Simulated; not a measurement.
# BiBa2As2, HSE06 with spin-orbit coupling: a self-consistent calculation at fixed positions

Program: an electronic-structure code (development build), plane waves with its own PAW datasets. The cell is a known structure type with other elements put in, at an estimated volume. It was generated, and needn't be a real material.

## Input

Lengths are in Å, energies in eV and positions fractional. Keys for the starting density, mixing and convergence are left out.

```yaml
crystal:
  lattice:
    - [-2.361805, 3.780679, 4.868586]
    - [4.723611, 0.0, 0.0]
    - [2.361805, 3.780679, -4.868586]
  atoms:
    - { symbol: Bi, position: [0.0, 0.0, 0.0] }
    - { symbol: Ba, position: [0.72021, 0.22021, 0.27979] }
    - { symbol: Ba, position: [0.27979, 0.77979, 0.72021] }
    - { symbol: As, position: [0.7016, 0.5, 0.7016] }
    - { symbol: As, position: [0.2984, 0.5, 0.2984] }
kpoints:
  mp_grid: { grid: [2, 3, 2], shift: [0, 0, 0] }
magnetization:
  noncollinear: true
  spin_orbit: true
scf:
  occupations: { method: fermi_dirac }
hamiltonian:
  pseudopotentials: { kind: paw_fr }
  xc: hse06
basis:
  ecutwfc: 420
```

## Result

The hybrid ran on the mesh above. Its free energy and density were then corrected to a 3×4×3 mesh, by adding the change that a PBE run showed between the two meshes.

- Free energy: -34035.9419 eV per cell, -6807.1884 eV per atom (its zero depends on the PAW datasets)
- Valence electrons: 65
- k-points at the start of the run: 6
- Spin: spinor wavefunctions, with every site's spin moment under 0.01 μB

Electrons near each atom are the smooth valence density's integral over a sphere (radii in Å: Bi 1.40, Ba 1.40, As 1.40). The spheres may overlap, only waves up to 11 Å⁻¹ are summed, and the values aren't ionic charges.

| Atom | Electrons |
|---|---|
| Bi 1 | 12.83 |
| Ba 2 | 7.33 |
| Ba 3 | 7.33 |
| As 4 | 13.85 |
| As 5 | 13.85 |

Long-wave Fourier components of the smooth valence density, as its integral over the cell times exp(-iG·r), in electrons:

| h k l | d, Å | Re | Im |
|---|---|---|---|
| 0 0 1 | 5.972 | 1.76 | 0.00 |
| 1 0 0 | 5.972 | 1.76 | 0.00 |
| 1 0 -1 | 4.869 | 25.3 | 0.00 |
| 1 -1 -1 | 4.250 | -11.6 | 0.00 |
| 0 1 0 | 4.250 | -11.6 | 0.00 |
| 0 1 1 | 4.006 | 7.05 | 0.00 |
| 1 -1 0 | 4.006 | 7.05 | 0.00 |
| 1 0 1 | 3.781 | 0.51 | 0.00 |
| 0 1 -1 | 3.094 | 21.0 | 0.00 |
| 1 1 0 | 3.094 | 21.0 | 0.00 |
| 1 -1 -2 | 3.094 | 21.0 | 0.00 |
| 2 -1 -1 | 3.094 | 21.0 | 0.00 |
| 0 0 2 | 2.986 | -15.0 | 0.00 |
| 2 0 0 | 2.986 | -15.0 | 0.00 |

This state isn't known to be the ground state.
